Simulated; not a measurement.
# F6NaBi, PBE: a self-consistent calculation at fixed positions

Program: an electronic-structure code (development build), plane waves with its own PAW datasets. The cell is a crystal's, with a point defect. It was generated, and needn't be a real material.

## Input

Lengths are in Å, energies in eV and positions fractional. Keys for the starting density, mixing and convergence are left out.

```yaml
crystal:
  lattice:
    - [5.402295, 0.029691, 0.054606]
    - [-2.675434, 4.539854, -0.018991]
    - [0.033323, -3.027594, 4.968002]
  atoms:
    - { symbol: F, position: [0.002335, 0.998732, 0.001815] }
    - { symbol: Na, position: [0.507416, 0.001456, 0.492807] }
    - { symbol: F, position: [0.392348, 0.205542, 0.237964] }
    - { symbol: Bi, position: [0.026454, 0.432508, 0.245363] }
    - { symbol: F, position: [0.795541, 0.824217, 0.231106] }
    - { symbol: F, position: [0.588992, 0.786371, 0.755554] }
    - { symbol: F, position: [0.982538, 0.579361, 0.757953] }
    - { symbol: F, position: [0.185353, 0.171066, 0.76672] }
kpoints:
  mp_grid: { grid: [4, 5, 4], shift: [0.0, 0.0, 0.0] }
magnetization:
  spin_polarized: false
scf:
  occupations: { method: fermi_dirac }
  lower_state_search: "off"
hamiltonian:
  pseudopotentials: { kind: paw }
  xc: pbe
basis:
  ecutwfc: 420
```

## Result

- Free energy: -18723.0378 eV per cell, -2340.3797 eV per atom (its zero depends on the PAW datasets)
- Energy extrapolated to zero smearing: -18722.8863 eV per cell
- Valence electrons: 66
- k-points at the start of the run: 42
- Spin: not polarised

Electrons near each atom are the smooth valence density's integral over a sphere (radii in Å: F 0.96, Na 1.40, Bi 1.40). The spheres may overlap, only waves up to 11 Å⁻¹ are summed, and the values aren't ionic charges.

| Atom | Electrons |
|---|---|
| F 1 | 6.58 |
| Na 2 | 8.37 |
| F 3 | 6.55 |
| Bi 4 | 12.43 |
| F 5 | 6.55 |
| F 6 | 6.50 |
| F 7 | 6.54 |
| F 8 | 6.49 |

Long-wave Fourier components of the smooth valence density, as the integral over the cell of the density times exp(-iG·r), in electrons:

| h k l | d, Å | Re | Im |
|---|---|---|---|
| 0 0 1 | 4.973 | 1.36 | -4.87 |
| 1 0 0 | 4.480 | 9.17 | -1.13 |
| 1 -1 0 | 4.397 | 1.87 | 3.01 |
| 0 1 -1 | 4.352 | 7.25 | -3.29 |
| 1 -1 1 | 3.957 | 13.4 | 2.39 |
| 1 0 -1 | 3.924 | 11.5 | 2.39 |
| 0 1 0 | 3.893 | 7.72 | -0.83 |
| 1 0 1 | 2.942 | 14.0 | -2.22 |
| 1 -1 -1 | 2.881 | 14.1 | -2.18 |
| 0 1 -2 | 2.881 | 15.2 | 0.14 |
| 2 -1 0 | 2.701 | -4.02 | 0.32 |
| 1 1 -1 | 2.659 | -0.70 | -3.58 |
| 1 -2 1 | 2.634 | -4.67 | -1.63 |
| 1 -1 2 | 2.525 | -5.02 | -2.33 |

This state isn't known to be the ground state.
